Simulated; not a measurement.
# RhCs2F6, PBE +U: a self-consistent calculation at fixed positions

Program: an electronic-structure code (development build), plane waves with its own PAW datasets. The cell is a known structure type with other elements put in, at an estimated volume. It was generated, and needn't be a real material.

## Input

Lengths are in Å, energies in eV and positions fractional. Keys for the starting density, mixing and convergence are left out.

```yaml
crystal:
  lattice:
    - [0.0, 4.50499736, 4.50499736]
    - [4.50499736, 0.0, 4.50499736]
    - [4.50499736, 4.50499736, 0.0]
  atoms:
    - { symbol: Rh, position: [0.0, 0.0, 0.0], spin: 5.0 }
    - { symbol: Cs, position: [0.25, 0.25, 0.25] }
    - { symbol: Cs, position: [0.75, 0.75, 0.75] }
    - { symbol: F, position: [0.788790696, 0.211209304, 0.211209304] }
    - { symbol: F, position: [0.211209304, 0.788790696, 0.788790696] }
    - { symbol: F, position: [0.211209304, 0.788790696, 0.211209304] }
    - { symbol: F, position: [0.788790696, 0.211209304, 0.788790696] }
    - { symbol: F, position: [0.211209304, 0.211209304, 0.788790696] }
    - { symbol: F, position: [0.788790696, 0.788790696, 0.211209304] }
kpoints:
  mp_grid: { grid: [4, 4, 4], shift: [0.0, 0.0, 0.0] }
magnetization:
  spin_polarized: true
scf:
  occupations: { method: fermi_dirac }
hamiltonian:
  pseudopotentials: { kind: paw }
  xc: pbe
  hubbard:
    projectors: all-electron-ortho-atomic
    sites: [{ species: Rh, l: d, u_eff: 2.23 }]
basis:
  ecutwfc: 420
```

## Result

- Free energy: -22596.6613 eV per cell, -2510.7401 eV per atom (its zero depends on the PAW datasets)
- Energy extrapolated to zero smearing: -22596.6533 eV per cell
- Valence electrons: 77
- k-points at the start of the run: 36 (the crystal's symmetry wasn't imposed)
- Spin: collinear
- Total spin moment of the cell: about 1.0 μB

Electrons near each atom are the smooth valence density's integral over a sphere (radii in Å: Rh 1.40, Cs 1.40, F 0.96). The spheres may overlap, only waves up to 11 Å⁻¹ are summed, and the values aren't ionic charges. The spin moments are the program's own, from other spheres that don't overlap.

| Atom | Electrons | Spin moment, μB |
|---|---|---|
| Rh 1 | 17.18 | 0.56 |
| Cs 2 | 6.69 | 0.00 |
| Cs 3 | 6.69 | 0.00 |
| F 4 | 6.70 | 0.04 |
| F 5 | 6.70 | 0.04 |
| F 6 | 6.70 | 0.04 |
| F 7 | 6.70 | 0.04 |
| F 8 | 6.70 | 0.04 |
| F 9 | 6.70 | 0.04 |

Eigenvalues of the Hubbard occupation matrices (spin up; spin down):

- Rh 1 4d: 0.43 0.43 0.99 0.99 0.99; 0.35 0.41 0.41 0.99 0.99

Long-wave Fourier components of the smooth valence density, as the integral over the cell of the density times exp(-iG·r), in electrons:

| h k l | d, Å | Re | Im |
|---|---|---|---|
| 0 0 1 | 5.202 | 23.4 | 0.00 |
| 0 1 0 | 5.202 | 23.4 | 0.00 |
| 1 0 0 | 5.202 | 23.4 | 0.00 |
| 1 1 1 | 5.202 | 23.4 | 0.00 |
| 0 1 1 | 4.505 | 16.8 | 0.00 |
| 1 0 1 | 4.505 | 16.8 | 0.00 |
| 1 1 0 | 4.505 | 16.8 | 0.00 |
| 0 1 -1 | 3.186 | 8.99 | 0.00 |
| 1 0 -1 | 3.186 | 8.91 | 0.00 |
| 1 1 2 | 3.186 | 8.91 | 0.00 |
| 1 -1 0 | 3.186 | 8.99 | 0.00 |
| 1 2 1 | 3.186 | 8.99 | 0.00 |
| 2 1 1 | 3.186 | 8.91 | 0.00 |
| 0 1 2 | 2.717 | 7.59 | 0.00 |

This state isn't known to be the ground state.
